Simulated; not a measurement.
# Zr2As2Si2, a composed functional: a self-consistent calculation at fixed positions

Program: an electronic-structure code (development build), plane waves with its own PAW datasets. The cell is a known structure type with other elements put in, at an estimated volume. It was generated, and needn't be a real material.

## Input

Lengths are in Å, energies in eV and positions fractional. Keys for the starting density, mixing and convergence are left out.

```yaml
crystal:
  lattice:
    - [3.936244, 0.0, 0.0]
    - [0.0, 3.936244, 0.0]
    - [0.0, 0.0, 8.867731]
  atoms:
    - { symbol: Zr, position: [0.0, 0.5, 0.27] }
    - { symbol: Zr, position: [0.5, 0.0, 0.73] }
    - { symbol: As, position: [0.0, 0.5, 0.625] }
    - { symbol: As, position: [0.5, 0.0, 0.375] }
    - { symbol: Si, position: [0.0, 0.0, 0.0] }
    - { symbol: Si, position: [0.5, 0.5, 0.0] }
kpoints:
  mp_grid: { grid: [3, 3, 1], shift: [0, 0, 0] }
magnetization:
  spin_polarized: false
scf:
  occupations: { method: fermi_dirac }
hamiltonian:
  pseudopotentials: { kind: paw }
  xc:
    exchange: pbe
    correlation: pbe
    exx: { coeff: 0.414, omega: 0.212 }
basis:
  ecutwfc: 420
```

## Result

The hybrid ran on the mesh above. Its free energy and density were then corrected to a 5×5×2 mesh, by adding the change that a PBE run showed between the two meshes.

- Free energy: -19367.2925 eV per cell, -3227.8821 eV per atom (its zero depends on the PAW datasets)
- Valence electrons: 62
- k-points at the start of the run: 3
- Spin: not polarised

Electrons near each atom are the smooth valence density's integral over a sphere (radii in Å: Zr 1.40, As 1.40, Si 1.40). The spheres may overlap, only waves up to 11 Å⁻¹ are summed, and the values aren't ionic charges.

| Atom | Electrons |
|---|---|
| Zr 1 | 9.65 |
| Zr 2 | 9.65 |
| As 3 | 13.94 |
| As 4 | 13.94 |
| Si 5 | 3.03 |
| Si 6 | 3.03 |

Long-wave Fourier components of the smooth valence density, as its integral over the cell times exp(-iG·r), in electrons:

| h k l | d, Å | Re | Im |
|---|---|---|---|
| 0 0 1 | 8.868 | -15.9 | 0.00 |
| 0 0 2 | 4.434 | -11.6 | 0.00 |
| 0 1 1 | 3.598 | 0.00 | -2.06 |
| 0 1 -1 | 3.598 | 0.00 | 2.06 |
| 1 0 1 | 3.598 | 0.00 | 2.06 |
| 1 0 -1 | 3.598 | 0.00 | -2.06 |
| 0 0 3 | 2.956 | 19.9 | 0.00 |
| 0 1 2 | 2.944 | 0.00 | 17.1 |
| 0 1 -2 | 2.944 | 0.00 | -17.1 |
| 1 0 2 | 2.944 | 0.00 | -17.1 |
| 1 0 -2 | 2.944 | 0.00 | 17.1 |
| 1 1 0 | 2.783 | -27.9 | 0.00 |
| 1 -1 0 | 2.783 | -27.9 | 0.00 |
| 1 1 1 | 2.656 | 15.4 | 0.00 |

This state isn't known to be the ground state.
